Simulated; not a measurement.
# Ni2Te2, a composed functional: a self-consistent calculation at fixed positions

Program: an electronic-structure code (development build), plane waves with its own PAW datasets. The cell matches entry 1538627 of the Crystallography Open Database, at 1.037 times its volume per atom.

## Input

Lengths are in Å, energies in eV and positions fractional. Keys for the starting density, mixing and convergence are left out.

```yaml
crystal:
  lattice:
    - [2.01433, 3.488922, 0.0]
    - [-2.01433, 3.488922, 0.0]
    - [0.0, 0.0, 5.445778]
  atoms:
    - { symbol: Ni, position: [0.0, 0.0, 0.0] }
    - { symbol: Ni, position: [0.0, 0.0, 0.5] }
    - { symbol: Te, position: [0.3333, 0.3334, 0.25] }
    - { symbol: Te, position: [0.6666, 0.6667, 0.75] }
kpoints:
  mp_grid: { grid: [5, 5, 4], shift: [0.0, 0.0, 0.0] }
magnetization:
  spin_polarized: false
scf:
  occupations: { method: gaussian, width: 0.1093 }
  lower_state_search: "off"
hamiltonian:
  pseudopotentials: { kind: paw }
  xc: { exchange: r2scan, correlation: pbesol }
basis:
  ecutwfc: 500
```

## Result

- Free energy: -25708.6665 eV per cell, -6427.1666 eV per atom (its zero depends on the PAW datasets)
- Energy extrapolated to zero smearing: -25708.6629 eV per cell
- Valence electrons: 68
- k-points at the start of the run: 27
- Spin: not polarised

Electrons near each atom are the smooth valence density's integral over a sphere (radii in Å: Ni 1.38, Te 1.40). The spheres may overlap, only waves up to 11 Å⁻¹ are summed, and the values aren't ionic charges.

| Atom | Electrons |
|---|---|
| Ni 1 | 17.59 |
| Ni 2 | 17.59 |
| Te 3 | 14.17 |
| Te 4 | 14.17 |

Long-wave Fourier components of the smooth valence density, as its integral over the cell times exp(-iG·r), in electrons:

| h k l | d, Å | Re | Im |
|---|---|---|---|
| 1 1 0 | 3.489 | 18.6 | 0.00 |
| 0 1 0 | 3.489 | 18.6 | 0.00 |
| 1 0 0 | 3.489 | 18.6 | 0.00 |
| 1 1 1 | 2.938 | 15.9 | 0.00 |
| 1 1 -1 | 2.938 | -15.9 | 0.00 |
| 0 1 1 | 2.938 | -15.9 | 0.00 |
| 0 1 -1 | 2.938 | 15.9 | 0.00 |
| 1 0 1 | 2.938 | -15.9 | 0.00 |
| 1 0 -1 | 2.938 | 15.9 | 0.00 |
| 0 0 2 | 2.723 | 8.89 | 0.00 |
| 1 1 2 | 2.147 | 28.8 | 0.00 |
| 1 1 -2 | 2.147 | 28.8 | 0.00 |
| 0 1 2 | 2.147 | 28.8 | 0.00 |
| 0 1 -2 | 2.147 | 28.8 | 0.00 |

This state isn't known to be the ground state.
